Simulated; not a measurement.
# B6In3Er2N2, PBE: a self-consistent calculation at fixed positions

Program: an electronic-structure code (development build), plane waves with its own PAW datasets. The cell is a stack of two films. It was generated, and needn't be a real material.

## Input

Lengths are in Å, energies in eV and positions fractional. Keys for the starting density, mixing and convergence are left out.

```yaml
crystal:
  lattice:
    - [3.527498, -0.094711, -0.040088]
    - [1.845771, -2.965325, -0.020523]
    - [-0.199515, 0.002751, 16.964879]
  atoms:
    - { symbol: B, position: [0.575404, 0.248051, 0.049776] }
    - { symbol: B, position: [0.56323, 0.26607, 0.260354] }
    - { symbol: B, position: [0.569552, 0.276133, 0.467392] }
    - { symbol: B, position: [0.904657, 0.603888, 0.055496] }
    - { symbol: B, position: [0.883077, 0.600331, 0.258146] }
    - { symbol: B, position: [0.894779, 0.60004, 0.463765] }
    - { symbol: In, position: [0.254618, 0.915476, 0.15585] }
    - { symbol: In, position: [0.227517, 0.932876, 0.363175] }
    - { symbol: In, position: [0.233751, 0.928907, 0.566841] }
    - { symbol: Er, position: [0.21536, 0.477706, 0.689123] }
    - { symbol: Er, position: [0.544421, 0.794644, 0.855705] }
    - { symbol: "N", position: [0.892918, 0.138879, 0.768233] }
    - { symbol: "N", position: [0.190009, 0.504906, 0.939103] }
kpoints:
  mp_grid: { grid: [6, 6, 1], shift: [0.0, 0.5, 0.5] }
magnetization:
  spin_polarized: false
scf:
  occupations: { method: fermi_dirac }
  lower_state_search: "off"
hamiltonian:
  pseudopotentials: { kind: paw }
  xc: pbe
basis:
  ecutwfc: 420
```

## Result

- Free energy: -42663.3725 eV per cell, -3281.7979 eV per atom (its zero depends on the PAW datasets)
- Energy extrapolated to zero smearing: -42662.8579 eV per cell
- Valence electrons: 111
- k-points at the start of the run: 18
- Spin: not polarised

Electrons near each atom are the smooth valence density's integral over a sphere (radii in Å: B 1.15, In 1.40, Er 1.40, N 1.02). The spheres may overlap, only waves up to 11 Å⁻¹ are summed, and the values aren't ionic charges.

| Atom | Electrons |
|---|---|
| B 1 | 2.56 |
| B 2 | 2.72 |
| B 3 | 2.73 |
| B 4 | 2.62 |
| B 5 | 2.72 |
| B 6 | 2.73 |
| In 7 | 11.52 |
| In 8 | 11.55 |
| In 9 | 11.73 |
| Er 10 | 20.29 |
| Er 11 | 20.07 |
| N 12 | 4.79 |
| N 13 | 4.55 |

Long-wave Fourier components of the smooth valence density, as its integral over the cell times exp(-iG·r), in electrons:

| h k l | d, Å | Re | Im |
|---|---|---|---|
| 0 0 1 | 16.962 | -2.91 | 19.9 |
| 0 0 2 | 8.481 | -15.5 | 1.57 |
| 0 0 3 | 5.654 | -4.71 | 0.02 |
| 0 0 4 | 4.240 | -20.3 | 4.23 |
| 0 0 5 | 3.392 | -10.4 | -0.05 |
| 1 1 0 | 3.091 | -0.95 | -12.5 |
| 1 1 -1 | 3.052 | 1.61 | 7.74 |
| 1 1 1 | 3.030 | -17.3 | -14.6 |
| 1 0 0 | 2.944 | -5.63 | -29.1 |
| 1 1 -2 | 2.923 | -13.0 | 2.26 |
| 0 1 0 | 2.915 | 5.04 | 17.6 |
| 1 0 -1 | 2.910 | -11.9 | 17.1 |
| 1 0 1 | 2.891 | -7.10 | 7.24 |
| 1 1 2 | 2.886 | 16.3 | -9.77 |

This state isn't known to be the ground state.
